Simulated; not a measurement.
# As4Pd4Eu4, a composed functional: a self-consistent calculation at fixed positions

Program: an electronic-structure code (development build), plane waves with its own PAW datasets. The cell is a known structure type with other elements put in, at an estimated volume. It was generated, and needn't be a real material.

## Input

Lengths are in Å, energies in eV and positions fractional. Keys for the starting density, mixing and convergence are left out.

```yaml
crystal:
  lattice:
    - [7.754082, 0.0, 0.0]
    - [0.0, 4.528606, 0.0]
    - [0.0, 0.0, 8.910431]
  atoms:
    - { symbol: As, position: [0.1368, 0.25, 0.0623] }
    - { symbol: As, position: [0.3632, 0.75, 0.5623] }
    - { symbol: As, position: [0.6368, 0.25, 0.4377] }
    - { symbol: As, position: [0.8632, 0.75, 0.9377] }
    - { symbol: Pd, position: [0.2748, 0.25, 0.37819] }
    - { symbol: Pd, position: [0.2252, 0.75, 0.87819] }
    - { symbol: Pd, position: [0.7748, 0.25, 0.12181] }
    - { symbol: Pd, position: [0.7252, 0.75, 0.62181] }
    - { symbol: Eu, position: [0.0298, 0.25, 0.67711] }
    - { symbol: Eu, position: [0.4702, 0.75, 0.17711] }
    - { symbol: Eu, position: [0.5298, 0.25, 0.82289] }
    - { symbol: Eu, position: [0.9702, 0.75, 0.32289] }
kpoints:
  mp_grid: { grid: [3, 4, 2], shift: [0.0, 0.5, 0.0] }
magnetization:
  spin_polarized: false
scf:
  occupations: { method: fermi_dirac, width: 0.0115 }
  lower_state_search: "off"
hamiltonian:
  pseudopotentials: { kind: paw }
  xc: { exchange: { b88: 0.48, slater: 0.52 }, correlation: lda }
basis:
  ecutwfc: 420
```

## Result

- Free energy: -81923.8017 eV per cell, -6826.9835 eV per atom (its zero depends on the PAW datasets)
- Energy extrapolated to zero smearing: -81923.7650 eV per cell
- Valence electrons: 200
- k-points at the start of the run: 8
- Spin: not polarised

Electrons near each atom are the smooth valence density's integral over a sphere (radii in Å: As 1.40, Pd 1.40, Eu 1.40). The spheres may overlap, only waves up to 11 Å⁻¹ are summed, and the values aren't ionic charges.

| Atom | Electrons |
|---|---|
| As 1 | 13.80 |
| As 2 | 13.80 |
| As 3 | 13.80 |
| As 4 | 13.80 |
| Pd 5 | 17.14 |
| Pd 6 | 17.14 |
| Pd 7 | 17.14 |
| Pd 8 | 17.14 |
| Eu 9 | 14.64 |
| Eu 10 | 14.64 |
| Eu 11 | 14.64 |
| Eu 12 | 14.64 |

Long-wave Fourier components of the smooth valence density, as its integral over the cell times exp(-iG·r), in electrons:

| h k l | d, Å | Re | Im |
|---|---|---|---|
| 1 0 1 | 5.849 | 14.7 | 0.00 |
| 1 0 -1 | 5.849 | 14.7 | 0.00 |
| 0 0 2 | 4.455 | 6.47 | 0.00 |
| 0 1 1 | 4.037 | -14.4 | 0.00 |
| 0 1 -1 | 4.037 | 14.4 | 0.00 |
| 2 0 0 | 3.877 | -16.2 | 0.00 |
| 1 0 2 | 3.863 | 22.7 | 0.00 |
| 1 0 -2 | 3.863 | -22.7 | 0.00 |
| 1 1 1 | 3.581 | 9.98 | 0.00 |
| 1 1 -1 | 3.581 | 9.98 | 0.00 |
| 1 -1 1 | 3.581 | -9.98 | 0.00 |
| 1 -1 -1 | 3.581 | -9.98 | 0.00 |
| 2 0 1 | 3.555 | 8.76 | 0.00 |
| 2 0 -1 | 3.555 | -8.76 | 0.00 |

A later search on this cell and these settings reached a state 9.6 meV per atom lower, so the state above isn't the ground state.
